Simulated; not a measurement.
# SrS, a composed functional: a self-consistent calculation at fixed positions

Program: an electronic-structure code (development build), plane waves with its own PAW datasets. The cell matches entry 7101265 of the Crystallography Open Database, at 1.038 times its volume per atom.

## Input

Lengths are in Å, energies in eV and positions fractional. Keys for the starting density, mixing and convergence are left out.

```yaml
crystal:
  lattice:
    - [0.0, 3.04694522, 3.04694522]
    - [3.04694522, 0.0, 3.04694522]
    - [3.04694522, 3.04694522, 0.0]
  atoms:
    - { symbol: Sr, position: [0.0, 0.0, 0.0] }
    - { symbol: S, position: [0.5, 0.5, 0.5] }
kpoints:
  mp_grid: { grid: [5, 5, 5], shift: [0.0, 0.0, 0.0] }
magnetization:
  spin_polarized: false
scf:
  occupations: { method: fermi_dirac }
  lower_state_search: "off"
hamiltonian:
  pseudopotentials: { kind: paw }
  xc: { exchange: rpw86, correlation: none }
basis:
  ecutwfc: 420
```

## Result

- Free energy: -4434.0918 eV per cell, -2217.0459 eV per atom (its zero depends on the PAW datasets)
- Energy extrapolated to zero smearing: -4434.0918 eV per cell
- Valence electrons: 16
- k-points at the start of the run: 10
- Spin: not polarised

Electrons near each atom are the smooth valence density's integral over a sphere (radii in Å: Sr 1.40, S 1.32). The spheres may overlap, only waves up to 11 Å⁻¹ are summed, and the values aren't ionic charges.

| Atom | Electrons |
|---|---|
| Sr 1 | 8.01 |
| S 2 | 5.39 |

Long-wave Fourier components of the smooth valence density, as its integral over the cell times exp(-iG·r), in electrons:

| h k l | d, Å | Re | Im |
|---|---|---|---|
| 0 0 1 | 3.518 | 2.00 | 0.00 |
| 0 1 0 | 3.518 | 2.00 | 0.00 |
| 1 0 0 | 3.518 | 2.00 | 0.00 |
| 1 1 1 | 3.518 | 2.00 | 0.00 |
| 0 1 1 | 3.047 | 7.54 | 0.00 |
| 1 0 1 | 3.047 | 7.54 | 0.00 |
| 1 1 0 | 3.047 | 7.54 | 0.00 |
| 1 2 1 | 2.155 | 3.81 | 0.00 |
| 2 1 1 | 2.155 | 3.81 | 0.00 |
| 0 1 -1 | 2.155 | 3.81 | 0.00 |
| 1 0 -1 | 2.155 | 3.81 | 0.00 |
| 1 1 2 | 2.155 | 3.81 | 0.00 |
| 1 -1 0 | 2.155 | 3.81 | 0.00 |
| 0 1 2 | 1.837 | 1.40 | 0.00 |

This state isn't known to be the ground state.
